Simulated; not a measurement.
# Rh4Ce2, r2SCAN: a self-consistent calculation at fixed positions

Program: an electronic-structure code (development build), plane waves with its own PAW datasets. The cell is a known structure type with other elements put in, at an estimated volume. It was generated, and needn't be a real material.

## Input

Lengths are in Å, energies in eV and positions fractional. Keys for the starting density, mixing and convergence are left out.

```yaml
crystal:
  lattice:
    - [0.0, 3.801271, 3.801271]
    - [3.801271, 0.0, 3.801271]
    - [3.801271, 3.801271, 0.0]
  atoms:
    - { symbol: Rh, position: [0.625, 0.625, 0.625] }
    - { symbol: Rh, position: [0.125, 0.625, 0.625] }
    - { symbol: Rh, position: [0.625, 0.625, 0.125] }
    - { symbol: Rh, position: [0.625, 0.125, 0.625] }
    - { symbol: Ce, position: [0.0, 0.0, 0.0] }
    - { symbol: Ce, position: [0.25, 0.25, 0.25] }
kpoints:
  mp_grid: { grid: [4, 4, 4], shift: [0.0, 0.0, 0.0] }
magnetization:
  spin_polarized: false
scf:
  occupations: { method: fermi_dirac }
  lower_state_search: standard
hamiltonian:
  pseudopotentials: { kind: paw }
  xc: r2scan
basis:
  ecutwfc: 500
```

## Result

- Free energy: -38844.9892 eV per cell, -6474.1649 eV per atom (its zero depends on the PAW datasets)
- Energy extrapolated to zero smearing: -38844.8445 eV per cell
- Valence electrons: 92
- k-points at the start of the run: 8
- Spin: not polarised

Electrons near each atom are the smooth valence density's integral over a sphere (radii in Å: Rh 1.40, Ce 1.40). The spheres may overlap, only waves up to 11 Å⁻¹ are summed, and the values aren't ionic charges.

| Atom | Electrons |
|---|---|
| Rh 1 | 16.39 |
| Rh 2 | 16.39 |
| Rh 3 | 16.39 |
| Rh 4 | 16.39 |
| Ce 5 | 9.42 |
| Ce 6 | 9.42 |

Long-wave Fourier components of the smooth valence density, as its integral over the cell times exp(-iG·r), in electrons:

| h k l | d, Å | Re | Im |
|---|---|---|---|
| 1 1 1 | 4.389 | -11.9 | -11.9 |
| 0 0 1 | 4.389 | -11.9 | 11.9 |
| 0 1 0 | 4.389 | -11.9 | 11.9 |
| 1 0 0 | 4.389 | -11.9 | 11.9 |
| 1 1 2 | 2.688 | 7.18 | 0.00 |
| 1 2 1 | 2.688 | 7.18 | 0.00 |
| 1 -1 0 | 2.688 | 7.18 | 0.00 |
| 2 1 1 | 2.688 | 7.18 | 0.00 |
| 0 1 -1 | 2.688 | 7.18 | 0.00 |
| 1 0 -1 | 2.688 | 7.18 | 0.00 |
| 0 2 1 | 2.292 | 13.9 | 13.9 |
| 1 2 2 | 2.292 | 13.9 | -13.9 |
| 2 0 1 | 2.292 | 13.9 | 13.9 |
| 2 1 2 | 2.292 | 13.9 | -13.9 |

This state isn't known to be the ground state.
